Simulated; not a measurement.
# Ba4Cs2Pd2, r2SCANh: a self-consistent calculation at fixed positions

Program: an electronic-structure code (development build), plane waves with its own PAW datasets. The cell is a known structure type with other elements put in, at an estimated volume. It was generated, and needn't be a real material.

## Input

Lengths are in Å, energies in eV and positions fractional. Keys for the starting density, mixing and convergence are left out.

```yaml
crystal:
  lattice:
    - [2.102772, 3.642105, 0.0]
    - [-2.102772, 3.642105, 0.0]
    - [0.0, 0.0, 15.825818]
  atoms:
    - { symbol: Ba, position: [0.3333, 0.3334, 0.43] }
    - { symbol: Ba, position: [0.6666, 0.6667, 0.93] }
    - { symbol: Ba, position: [0.3333, 0.3334, 0.07] }
    - { symbol: Ba, position: [0.6667, 0.6667, 0.57] }
    - { symbol: Cs, position: [0.6667, 0.6666, 0.25] }
    - { symbol: Cs, position: [0.3334, 0.3333, 0.75] }
    - { symbol: Pd, position: [0.0, 0.0, 0.5] }
    - { symbol: Pd, position: [0.0, 0.0, 0.0] }
kpoints:
  mp_grid: { grid: [3, 3, 1], shift: [0, 0, 0] }
magnetization:
  spin_polarized: false
scf:
  occupations: { method: fermi_dirac }
hamiltonian:
  pseudopotentials: { kind: paw }
  xc: r2scanh
basis:
  ecutwfc: 500
```

## Result

The hybrid ran on the mesh above. Its free energy and density were then corrected to a 5×5×2 mesh, by adding the change that an r2SCAN run showed between the two meshes.

- Free energy: -49193.5203 eV per cell, -6149.1900 eV per atom (its zero depends on the PAW datasets)
- Valence electrons: 94
- k-points at the start of the run: 5
- Spin: not polarised

Electrons near each atom are the smooth valence density's integral over a sphere (radii in Å: Ba 1.40, Cs 1.40, Pd 1.40). The spheres may overlap, only waves up to 11 Å⁻¹ are summed, and the values aren't ionic charges.

| Atom | Electrons |
|---|---|
| Ba 1 | 7.74 |
| Ba 2 | 7.74 |
| Ba 3 | 7.74 |
| Ba 4 | 7.74 |
| Cs 5 | 6.72 |
| Cs 6 | 6.72 |
| Pd 7 | 17.95 |
| Pd 8 | 17.95 |

Long-wave Fourier components of the smooth valence density, as its integral over the cell times exp(-iG·r), in electrons:

| h k l | d, Å | Re | Im |
|---|---|---|---|
| 0 0 2 | 7.913 | 40.3 | 0.00 |
| 0 0 4 | 3.957 | 33.0 | 0.00 |
| 0 1 0 | 3.642 | 13.8 | 0.00 |
| 1 0 0 | 3.642 | 13.8 | 0.00 |
| 1 1 0 | 3.642 | 13.8 | 0.00 |
| 0 1 1 | 3.549 | 0.18 | 0.00 |
| 0 1 -1 | 3.549 | -0.18 | 0.00 |
| 1 0 1 | 3.549 | 0.18 | 0.00 |
| 1 0 -1 | 3.549 | -0.18 | 0.00 |
| 1 1 1 | 3.549 | -0.18 | 0.00 |
| 1 1 -1 | 3.549 | 0.18 | 0.00 |
| 0 1 2 | 3.308 | 23.6 | 0.00 |
| 0 1 -2 | 3.308 | 23.6 | 0.00 |
| 1 0 2 | 3.308 | 23.6 | 0.00 |

This state isn't known to be the ground state.
